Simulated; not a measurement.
# Cr4F12, PBE: a self-consistent calculation at fixed positions

Program: an electronic-structure code (development build), plane waves with its own PAW datasets. The cell matches entry 2102652 of the Crystallography Open Database, at 0.990 times its volume per atom.

## Input

Lengths are in Å, energies in eV and positions fractional. Keys for the starting density, mixing and convergence are left out.

```yaml
crystal:
  lattice:
    - [2.48490648, -1.4346606, 8.7803318]
    - [-2.48490648, 1.4346606, 4.3901659]
    - [2.48490648, 4.30398181, 0.0]
  atoms:
    - { symbol: Cr, position: [0.0, 0.0, 0.0] }
    - { symbol: Cr, position: [0.5, 0.0, 0.5] }
    - { symbol: Cr, position: [0.0, 0.5, 0.5] }
    - { symbol: Cr, position: [0.5, 0.5, 0.0] }
    - { symbol: F, position: [0.05765, 0.6347, 0.80765] }
    - { symbol: F, position: [0.55765, 0.6347, 0.30765] }
    - { symbol: F, position: [0.44235, 0.8653, 0.80765] }
    - { symbol: F, position: [0.94235, 0.8653, 0.30765] }
    - { symbol: F, position: [0.25, 0.25, 0.3847] }
    - { symbol: F, position: [0.75, 0.25, 0.8847] }
    - { symbol: F, position: [0.44235, 0.3653, 0.69235] }
    - { symbol: F, position: [0.94235, 0.3653, 0.19235] }
    - { symbol: F, position: [0.05765, 0.1347, 0.69235] }
    - { symbol: F, position: [0.55765, 0.1347, 0.19235] }
    - { symbol: F, position: [0.25, 0.75, 0.1153] }
    - { symbol: F, position: [0.75, 0.75, 0.6153] }
kpoints:
  mp_grid: { grid: [3, 5, 4], shift: [0.5, 0.0, 0.5] }
magnetization:
  spin_polarized: true
scf:
  occupations: { method: fermi_dirac }
hamiltonian:
  pseudopotentials: { kind: paw }
  xc: pbe
basis:
  ecutwfc: 420
```

## Result

- Free energy: -23220.2897 eV per cell, -1451.2681 eV per atom (its zero depends on the PAW datasets)
- Energy extrapolated to zero smearing: -23220.2895 eV per cell
- Valence electrons: 140
- k-points at the start of the run: 30 (the crystal's symmetry wasn't imposed)
- Spin: collinear
- Total spin moment of the cell: about 0.0 μB

Electrons near each atom are the smooth valence density's integral over a sphere (radii in Å: Cr 1.40, F 0.96). The spheres may overlap, only waves up to 11 Å⁻¹ are summed, and the values aren't ionic charges. The spin moments are the program's own, from other spheres that don't overlap.

| Atom | Electrons | Spin moment, μB |
|---|---|---|
| Cr 1 | 14.41 | -2.29 |
| Cr 2 | 14.41 | -2.29 |
| Cr 3 | 14.41 | 2.29 |
| Cr 4 | 14.41 | 2.29 |
| F 5 | 6.76 | 0.00 |
| F 6 | 6.76 | 0.00 |
| F 7 | 6.76 | 0.00 |
| F 8 | 6.76 | 0.00 |
| F 9 | 6.76 | 0.00 |
| F 10 | 6.76 | 0.00 |
| F 11 | 6.76 | 0.00 |
| F 12 | 6.76 | 0.00 |
| F 13 | 6.76 | 0.00 |
| F 14 | 6.76 | 0.00 |
| F 15 | 6.76 | 0.00 |
| F 16 | 6.76 | 0.00 |

Long-wave Fourier components of the smooth valence density, as its integral over the cell times exp(-iG·r), in electrons:

| h k l | d, Å | Re | Im |
|---|---|---|---|
| 1 1 -1 | 3.603 | 52.3 | 0.00 |
| 2 0 0 | 3.603 | 52.3 | 0.00 |
| 1 1 1 | 3.603 | 52.3 | 0.00 |
| 3 1 1 | 2.615 | 23.5 | 0.00 |
| 2 2 0 | 2.615 | 23.5 | 0.00 |
| 3 1 -1 | 2.615 | 23.5 | 0.00 |
| 1 -1 1 | 2.485 | 5.72 | 0.00 |
| 0 0 2 | 2.485 | 5.72 | 0.00 |
| 1 -1 -1 | 2.485 | 5.72 | 0.00 |
| 4 2 0 | 2.195 | -23.3 | 0.00 |
| 1 2 -1 | 2.163 | -40.0 | 0.00 |
| 3 0 1 | 2.163 | 40.0 | 0.00 |
| 2 1 -2 | 2.163 | 40.0 | 0.00 |
| 2 1 2 | 2.163 | -40.0 | 0.00 |

This state isn't known to be the ground state.
